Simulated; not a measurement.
# Si3BTe8, r2SCAN: a self-consistent calculation at fixed positions

Program: an electronic-structure code (development build), plane waves with its own PAW datasets. The cell is a crystal's, with a point defect. It was generated, and needn't be a real material.

## Input

Lengths are in Å, energies in eV and positions fractional. Keys for the starting density, mixing and convergence are left out.

```yaml
crystal:
  lattice:
    - [8.455146, -0.056817, -0.053367]
    - [-4.276778, 7.253493, -0.035169]
    - [-0.041833, -0.055985, 6.744654]
  atoms:
    - { symbol: Si, position: [0.00485, 0.998949, 0.002027] }
    - { symbol: Si, position: [0.989178, 0.491971, 0.998971] }
    - { symbol: Si, position: [0.510315, 0.00571, 0.998414] }
    - { symbol: B, position: [0.502701, 0.50324, 0.998145] }
    - { symbol: Te, position: [0.161919, 0.331966, 0.264488] }
    - { symbol: Te, position: [0.158076, 0.830701, 0.270894] }
    - { symbol: Te, position: [0.668903, 0.320679, 0.263729] }
    - { symbol: Te, position: [0.667534, 0.834369, 0.25808] }
    - { symbol: Te, position: [0.343875, 0.170881, 0.730569] }
    - { symbol: Te, position: [0.340518, 0.66118, 0.729856] }
    - { symbol: Te, position: [0.829974, 0.166649, 0.738505] }
    - { symbol: Te, position: [0.831725, 0.659559, 0.732559] }
kpoints:
  mp_grid: { grid: [3, 3, 3], shift: [0.0, 0.5, 0.0] }
magnetization:
  spin_polarized: false
scf:
  occupations: { method: fermi_dirac }
  lower_state_search: "off"
hamiltonian:
  pseudopotentials: { kind: paw }
  xc: r2scan
basis:
  ecutwfc: 500
```

## Result

- Free energy: -58024.0334 eV per cell, -4835.3361 eV per atom (its zero depends on the PAW datasets)
- Energy extrapolated to zero smearing: -58023.8447 eV per cell
- Valence electrons: 143
- k-points at the start of the run: 14
- Spin: not polarised

Electrons near each atom are the smooth valence density's integral over a sphere (radii in Å: Si 1.40, B 1.15, Te 1.40). The spheres may overlap, only waves up to 11 Å⁻¹ are summed, and the values aren't ionic charges.

| Atom | Electrons |
|---|---|
| Si 1 | 2.70 |
| Si 2 | 2.72 |
| Si 3 | 2.74 |
| B 4 | 1.90 |
| Te 5 | 13.88 |
| Te 6 | 13.90 |
| Te 7 | 13.90 |
| Te 8 | 13.88 |
| Te 9 | 13.87 |
| Te 10 | 13.87 |
| Te 11 | 13.93 |
| Te 12 | 13.88 |

Long-wave Fourier components of the smooth valence density, as its integral over the cell times exp(-iG·r), in electrons:

| h k l | d, Å | Re | Im |
|---|---|---|---|
| 1 -1 0 | 7.341 | -1.71 | 0.42 |
| 1 0 0 | 7.253 | 0.10 | 2.17 |
| 0 1 0 | 7.224 | 0.26 | -1.48 |
| 0 0 1 | 6.744 | 0.43 | -0.04 |
| 1 0 -1 | 4.987 | 0.45 | 4.43 |
| 1 -1 -1 | 4.972 | -0.64 | 0.55 |
| 0 1 -1 | 4.972 | 0.33 | 1.50 |
| 1 -1 1 | 4.960 | 0.78 | 1.67 |
| 1 0 1 | 4.892 | -0.09 | -0.89 |
| 0 1 1 | 4.888 | 0.77 | -2.56 |
| 2 -1 0 | 4.227 | 0.02 | -3.17 |
| 1 -2 0 | 4.209 | -0.16 | -3.36 |
| 1 1 0 | 4.160 | 0.00 | 1.71 |
| 2 -2 0 | 3.670 | -39.0 | 1.64 |

This state isn't known to be the ground state.
